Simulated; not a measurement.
# Ag4Y2In2, r2SCAN with spin-orbit coupling: a self-consistent calculation at fixed positions

Program: an electronic-structure code (development build), plane waves with its own PAW datasets. The cell is strained, with displaced atoms. It was generated, and needn't be a real material.

## Input

Lengths are in Å, energies in eV and positions fractional. Keys for the starting density, mixing and convergence are left out.

```yaml
crystal:
  lattice:
    - [-3.50435, 7.017115, 3.350551]
    - [3.457825, -0.086202, 3.47643]
    - [3.399686, 3.470257, -0.028063]
  atoms:
    - { symbol: Ag, position: [0.122942, 0.345517, 0.232403] }
    - { symbol: Ag, position: [0.616936, 0.867903, 0.285019] }
    - { symbol: Ag, position: [0.377504, 0.148145, 0.74624] }
    - { symbol: Ag, position: [0.871613, 0.625125, 0.727237] }
    - { symbol: "Y", position: [0.242001, 0.766799, 0.500459] }
    - { symbol: "Y", position: [0.737034, 0.227485, 0.512341] }
    - { symbol: In, position: [0.999698, 0.997542, 0.010815] }
    - { symbol: In, position: [0.488273, 0.489951, 0.977159] }
kpoints:
  mp_grid: { grid: [3, 4, 5], shift: [0.5, 0.5, 0.0] }
magnetization:
  noncollinear: true
  spin_orbit: true
scf:
  occupations: { method: fermi_dirac }
hamiltonian:
  pseudopotentials: { kind: paw_fr }
  xc: r2scan
basis:
  ecutwfc: 500
```

## Result

- Free energy: -49302.4816 eV per cell, -6162.8102 eV per atom (its zero depends on the PAW datasets)
- Energy extrapolated to zero smearing: -49302.4441 eV per cell
- Valence electrons: 124
- k-points at the start of the run: 30
- Spin: spinor wavefunctions, with every site's spin moment under 0.01 μB

Electrons near each atom are the smooth valence density's integral over a sphere (radii in Å: Ag 1.40, Y 1.40, In 1.40). The spheres may overlap, only waves up to 11 Å⁻¹ are summed, and the values aren't ionic charges.

| Atom | Electrons |
|---|---|
| Ag 1 | 18.20 |
| Ag 2 | 18.19 |
| Ag 3 | 18.21 |
| Ag 4 | 18.16 |
| Y 5 | 8.88 |
| Y 6 | 8.87 |
| In 7 | 11.51 |
| In 8 | 11.54 |

Long-wave Fourier components of the smooth valence density, as the integral over the cell of the density times exp(-iG·r), in electrons:

| h k l | d, Å | Re | Im |
|---|---|---|---|
| 1 0 0 | 7.978 | -1.19 | -0.89 |
| 0 1 0 | 4.224 | 1.82 | -3.20 |
| 1 0 1 | 4.218 | 1.43 | -7.77 |
| 0 1 1 | 4.133 | -2.89 | -10.5 |
| 1 -1 0 | 4.086 | 9.82 | -0.80 |
| 0 0 1 | 3.996 | 0.78 | 1.56 |
| 2 0 0 | 3.989 | 6.74 | -0.34 |
| 1 1 1 | 3.954 | 2.40 | 1.03 |
| 2 0 1 | 3.509 | -26.5 | 0.33 |
| 1 1 0 | 3.458 | -26.2 | 0.21 |
| 1 -1 -1 | 3.440 | -25.5 | 1.38 |
| 2 -1 0 | 3.241 | 0.31 | -3.76 |
| 1 0 -1 | 3.155 | 3.45 | -2.65 |
| 2 1 1 | 3.149 | 0.78 | 3.39 |

This state isn't known to be the ground state.
